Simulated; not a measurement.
# P3Ag3Ca3, r2SCAN: a self-consistent calculation at fixed positions

Program: an electronic-structure code (development build), plane waves with its own PAW datasets. The cell is strained, with displaced atoms. It was generated, and needn't be a real material.

## Input

Lengths are in Å, energies in eV and positions fractional. Keys for the starting density, mixing and convergence are left out.

```yaml
crystal:
  lattice:
    - [6.976807, -0.030705, 0.033661]
    - [-3.514995, 6.317561, -0.100689]
    - [0.019943, -0.05737, 4.324589]
  atoms:
    - { symbol: P, position: [0.338651, 0.705039, 0.008808] }
    - { symbol: P, position: [0.690034, 0.316902, 0.031298] }
    - { symbol: Ag, position: [0.223284, 0.002988, 0.02024] }
    - { symbol: Ag, position: [0.738909, 0.74027, 0.021601] }
    - { symbol: Ag, position: [0.004556, 0.243304, 0.011629] }
    - { symbol: Ca, position: [0.579504, 0.994254, 0.516604] }
    - { symbol: Ca, position: [0.404972, 0.399803, 0.47154] }
    - { symbol: Ca, position: [0.961356, 0.583581, 0.496743] }
    - { symbol: P, position: [0.028191, 0.0225, 0.439359] }
kpoints:
  mp_grid: { grid: [3, 3, 4], shift: [0.0, 0.5, 0.0] }
magnetization:
  spin_polarized: false
scf:
  occupations: { method: fermi_dirac }
  lower_state_search: "off"
hamiltonian:
  pseudopotentials: { kind: paw }
  xc: r2scan
basis:
  ecutwfc: 500
```

## Result

- Free energy: -30560.8882 eV per cell, -3395.6542 eV per atom (its zero depends on the PAW datasets)
- Energy extrapolated to zero smearing: -30560.8863 eV per cell
- Valence electrons: 102
- k-points at the start of the run: 19
- Spin: not polarised

Electrons near each atom are the smooth valence density's integral over a sphere (radii in Å: P 1.39, Ag 1.40, Ca 1.40). The spheres may overlap, only waves up to 11 Å⁻¹ are summed, and the values aren't ionic charges.

| Atom | Electrons |
|---|---|
| P 1 | 4.44 |
| P 2 | 4.53 |
| Ag 3 | 18.24 |
| Ag 4 | 18.06 |
| Ag 5 | 18.14 |
| Ca 6 | 8.45 |
| Ca 7 | 8.45 |
| Ca 8 | 8.45 |
| P 9 | 4.69 |

Long-wave Fourier components of the smooth valence density, as the integral over the cell of the density times exp(-iG·r), in electrons:

| h k l | d, Å | Re | Im |
|---|---|---|---|
| 0 1 0 | 6.300 | 12.4 | -1.14 |
| 1 -1 0 | 6.125 | 15.1 | -1.41 |
| 1 0 0 | 6.082 | 12.9 | 0.62 |
| 0 0 1 | 4.323 | 28.0 | -7.89 |
| 1 -2 0 | 3.612 | -13.3 | -12.3 |
| 0 1 -1 | 3.610 | 14.1 | 1.10 |
| 1 1 0 | 3.585 | -14.1 | -20.9 |
| 1 -1 1 | 3.568 | 14.1 | -2.45 |
| 1 0 -1 | 3.532 | 16.0 | 0.92 |
| 0 1 1 | 3.522 | 13.5 | -0.30 |
| 1 0 1 | 3.516 | 14.7 | -2.29 |
| 1 -1 -1 | 3.498 | 17.0 | 6.30 |
| 2 -1 0 | 3.488 | -11.1 | 7.75 |
| 0 2 0 | 3.150 | -3.69 | -2.41 |

This state isn't known to be the ground state.
